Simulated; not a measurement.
# MoB2, PBE: a self-consistent calculation at fixed positions

Program: an electronic-structure code (development build), plane waves with its own PAW datasets. The cell is strained, with displaced atoms. It was generated, and needn't be a real material.

## Input

Lengths are in Å, energies in eV and positions fractional. Keys for the starting density, mixing and convergence are left out.

```yaml
crystal:
  lattice:
    - [1.480785, 2.612646, 0.001432]
    - [-1.523144, 2.637102, -0.025412]
    - [0.026986, -0.013918, 3.03312]
  atoms:
    - { symbol: Mo, position: [0.971691, 0.061838, 0.982246] }
    - { symbol: B, position: [0.305744, 0.305058, 0.491745] }
    - { symbol: B, position: [0.672283, 0.679822, 0.435814] }
kpoints:
  mp_grid: { grid: [7, 7, 6], shift: [0.5, 0.0, 0.5] }
magnetization:
  spin_polarized: false
scf:
  occupations: { method: fermi_dirac }
  lower_state_search: "off"
hamiltonian:
  pseudopotentials: { kind: paw }
  xc: pbe
basis:
  ecutwfc: 420
```

## Result

- Free energy: -5267.8565 eV per cell, -1755.9522 eV per atom (its zero depends on the PAW datasets)
- Energy extrapolated to zero smearing: -5267.8361 eV per cell
- Valence electrons: 20
- k-points at the start of the run: 147
- Spin: not polarised

Electrons near each atom are the smooth valence density's integral over a sphere (radii in Å: Mo 1.40, B 1.15). The spheres may overlap, only waves up to 11 Å⁻¹ are summed, and the values aren't ionic charges.

| Atom | Electrons |
|---|---|
| Mo 1 | 13.49 |
| B 2 | 3.80 |
| B 3 | 3.78 |

Long-wave Fourier components of the smooth valence density, as the integral over the cell of the density times exp(-iG·r), in electrons:

| h k l | d, Å | Re | Im |
|---|---|---|---|
| 0 0 1 | 3.033 | 5.03 | 0.21 |
| 0 1 0 | 2.625 | 5.26 | -2.61 |
| 1 1 0 | 2.624 | 4.88 | -1.63 |
| 1 0 0 | 2.589 | 5.52 | 1.10 |
| 0 1 -1 | 2.005 | 4.03 | -2.12 |
| 1 1 -1 | 1.993 | 5.07 | -1.47 |
| 1 0 1 | 1.980 | 4.66 | 1.39 |
| 1 1 1 | 1.976 | 4.82 | -0.20 |
| 0 1 1 | 1.966 | 4.55 | -0.97 |
| 1 0 -1 | 1.958 | 4.36 | 0.24 |
| 1 2 0 | 1.522 | 2.02 | -1.20 |
| 0 0 2 | 1.516 | 2.31 | 0.60 |
| 1 -1 0 | 1.502 | 1.89 | 1.12 |
| 2 1 0 | 1.501 | 2.31 | -0.02 |

This state isn't known to be the ground state.
